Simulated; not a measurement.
# O12Cu4Ge4, PBE +U: a self-consistent calculation at fixed positions

Program: an electronic-structure code (development build), plane waves with its own PAW datasets. The cell matches entry 1520902 of the Crystallography Open Database, at 0.973 times its volume per atom.

## Input

Lengths are in Å, energies in eV and positions fractional. Keys for the starting density, mixing and convergence are left out.

```yaml
crystal:
  lattice:
    - [4.67855606, 7.82028131, 0.0]
    - [4.67855606, -7.82028131, 0.0]
    - [0.0, 0.0, 2.88670961]
  atoms:
    - { symbol: O, position: [0.17125, 0.09595, 0.5] }
    - { symbol: O, position: [0.67125, 0.59595, 0.5] }
    - { symbol: O, position: [0.32875, 0.40405, 0.5] }
    - { symbol: O, position: [0.82875, 0.90405, 0.5] }
    - { symbol: O, position: [0.34595, 0.92125, 0.5] }
    - { symbol: O, position: [0.84595, 0.42125, 0.5] }
    - { symbol: O, position: [0.15405, 0.57875, 0.5] }
    - { symbol: O, position: [0.65405, 0.07875, 0.5] }
    - { symbol: Cu, position: [0.25, 0.25, 0.0], spin: 1.0 }
    - { symbol: Cu, position: [0.75, 0.75, 0.0], spin: 1.0 }
    - { symbol: Cu, position: [0.0, 0.5, 0.0], spin: 1.0 }
    - { symbol: Cu, position: [0.5, 0.0, 0.0], spin: 1.0 }
    - { symbol: Ge, position: [0.15075, 0.90075, 0.5] }
    - { symbol: Ge, position: [0.65075, 0.40075, 0.5] }
    - { symbol: Ge, position: [0.34925, 0.59925, 0.5] }
    - { symbol: Ge, position: [0.84925, 0.09925, 0.5] }
    - { symbol: O, position: [0.04625, 0.79625, 0.0] }
    - { symbol: O, position: [0.54625, 0.29625, 0.0] }
    - { symbol: O, position: [0.45375, 0.70375, 0.0] }
    - { symbol: O, position: [0.95375, 0.20375, 0.0] }
kpoints:
  mp_grid: { grid: [3, 3, 6], shift: [0.5, 0.5, 0.0] }
magnetization:
  spin_polarized: true
scf:
  occupations: { method: fermi_dirac }
  lower_state_search: full
hamiltonian:
  pseudopotentials: { kind: paw }
  xc: pbe
  hubbard: { projectors: atomic, sites: [{ species: Cu, l: d, u_eff: 1.98 }] }
basis:
  ecutwfc: 420
```

## Result

- Free energy: -50479.6929 eV per cell, -2523.9846 eV per atom (its zero depends on the PAW datasets)
- Energy extrapolated to zero smearing: -50479.6803 eV per cell
- Valence electrons: 204
- k-points at the start of the run: 28 (the crystal's symmetry wasn't imposed)
- Spin: collinear

Electrons near each atom are the smooth valence density's integral over a sphere (radii in Å: O 0.95, Cu 1.40, Ge 1.40). The spheres may overlap, only waves up to 11 Å⁻¹ are summed, and the values aren't ionic charges. The spin moments are the program's own, from other spheres that don't overlap.

| Atom | Electrons | Spin moment, μB |
|---|---|---|
| O 1 | 5.85 | -0.12 |
| O 2 | 5.85 | -0.12 |
| O 3 | 5.85 | -0.12 |
| O 4 | 5.85 | -0.12 |
| O 5 | 5.85 | 0.12 |
| O 6 | 5.85 | 0.12 |
| O 7 | 5.85 | 0.12 |
| O 8 | 5.85 | 0.12 |
| Cu 9 | 19.34 | -0.64 |
| Cu 10 | 19.34 | -0.64 |
| Cu 11 | 19.34 | 0.64 |
| Cu 12 | 19.34 | 0.64 |
| Ge 13 | 15.47 | 0.00 |
| Ge 14 | 15.47 | 0.00 |
| Ge 15 | 15.47 | 0.00 |
| Ge 16 | 15.47 | 0.00 |
| O 17 | 5.86 | 0.00 |
| O 18 | 5.86 | 0.00 |
| O 19 | 5.86 | 0.00 |
| O 20 | 5.86 | 0.00 |

Long-wave Fourier components of the smooth valence density, as its integral over the cell times exp(-iG·r), in electrons:

| h k l | d, Å | Re | Im |
|---|---|---|---|
| 1 1 0 | 4.679 | -16.1 | 0.00 |
| 0 2 0 | 4.015 | 15.3 | 0.00 |
| 2 0 0 | 4.015 | -15.3 | 0.00 |
| 2 -2 0 | 3.910 | 24.4 | 0.00 |
| 1 -3 0 | 3.000 | -106 | 0.00 |
| 3 -1 0 | 3.000 | -106 | 0.00 |
| 0 0 1 | 2.887 | 2.20 | 0.00 |
| 1 1 1 | 2.457 | -72.7 | 0.00 |
| 1 1 -1 | 2.457 | -72.7 | 0.00 |
| 0 2 1 | 2.344 | -36.6 | 0.00 |
| 0 2 -1 | 2.344 | -36.6 | 0.00 |
| 2 0 1 | 2.344 | 36.6 | 0.00 |
| 2 0 -1 | 2.344 | 36.6 | 0.00 |
| 2 2 0 | 2.339 | 42.6 | 0.00 |

This state isn't known to be the ground state.
